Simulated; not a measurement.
# F12Sb2Sr, a composed functional: a self-consistent calculation at fixed positions

Program: an electronic-structure code (development build), plane waves with its own PAW datasets. The cell is a known structure type with other elements put in, at an estimated volume, with no exact symmetry. It was generated, and needn't be a real material.

## Input

Lengths are in Å, energies in eV and positions fractional. Keys for the starting density, mixing and convergence are left out.

```yaml
crystal:
  lattice:
    - [4.786633, 0.0, 0.0]
    - [-2.218421, 4.449462, 0.0]
    - [-1.504208, -3.14689, 7.700159]
  atoms:
    - { symbol: F, position: [0.297, 0.864, 0.515] }
    - { symbol: Sb, position: [0.898, 0.617, 0.395] }
    - { symbol: Sb, position: [0.578, 0.264, 0.896] }
    - { symbol: F, position: [0.18, 0.017, 0.771] }
    - { symbol: F, position: [0.797, 0.852, 0.515] }
    - { symbol: F, position: [0.477, 0.5, 0.021] }
    - { symbol: F, position: [0.633, 0.482, 0.771] }
    - { symbol: F, position: [0.679, 0.029, 0.771] }
    - { symbol: F, position: [0.999, 0.382, 0.27] }
    - { symbol: F, position: [0.501, 0.37, 0.27] }
    - { symbol: F, position: [0.522, 0.047, 0.021] }
    - { symbol: F, position: [0.953, 0.835, 0.27] }
    - { symbol: F, position: [0.975, 0.511, 0.021] }
    - { symbol: Sr, position: [0.0, 0.0, 0.0] }
    - { symbol: F, position: [0.843, 0.4, 0.515] }
kpoints:
  mp_grid: { grid: [5, 5, 3], shift: [0.0, 0.0, 0.0] }
magnetization:
  spin_polarized: false
scf:
  occupations: { method: fermi_dirac }
  lower_state_search: "off"
hamiltonian:
  pseudopotentials: { kind: paw }
  xc: { exchange: { rpw86: 0.44, rpbe: 0.56 }, correlation: pbesol }
basis:
  ecutwfc: 420
```

## Result

- Free energy: -26365.2788 eV per cell, -1757.6853 eV per atom (its zero depends on the PAW datasets)
- Energy extrapolated to zero smearing: -26365.2788 eV per cell
- Valence electrons: 124
- k-points at the start of the run: 38
- Spin: not polarised

Electrons near each atom are the smooth valence density's integral over a sphere (radii in Å: F 0.96, Sb 1.40, Sr 1.40). The spheres may overlap, only waves up to 11 Å⁻¹ are summed, and the values aren't ionic charges.

| Atom | Electrons |
|---|---|
| F 1 | 7.00 |
| Sb 2 | 18.99 |
| Sb 3 | 18.79 |
| F 4 | 7.01 |
| F 5 | 7.02 |
| F 6 | 7.01 |
| F 7 | 6.98 |
| F 8 | 7.00 |
| F 9 | 7.01 |
| F 10 | 7.01 |
| F 11 | 7.03 |
| F 12 | 7.00 |
| F 13 | 7.02 |
| Sr 14 | 8.29 |
| F 15 | 7.02 |

Long-wave Fourier components of the smooth valence density, as the integral over the cell of the density times exp(-iG·r), in electrons:

| h k l | d, Å | Re | Im |
|---|---|---|---|
| 0 0 1 | 7.700 | 8.18 | -0.96 |
| 0 1 -1 | 4.387 | -5.03 | -39.3 |
| 1 0 -1 | 4.201 | -16.6 | 15.0 |
| 1 -1 0 | 4.143 | -4.19 | -34.3 |
| 0 1 0 | 4.119 | -5.77 | -4.71 |
| 1 0 0 | 4.034 | 4.41 | 23.8 |
| 0 0 2 | 3.850 | 11.5 | 21.0 |
| 1 -1 1 | 3.703 | 4.12 | -0.54 |
| 1 -1 -1 | 3.596 | 3.38 | 3.27 |
| 0 1 -2 | 3.565 | -5.36 | 15.4 |
| 1 0 -2 | 3.418 | 11.4 | 1.87 |
| 0 1 1 | 3.167 | 10.5 | -3.40 |
| 1 0 1 | 3.163 | -19.0 | -21.8 |
| 1 -1 2 | 2.871 | 4.17 | -0.16 |

This state isn't known to be the ground state.
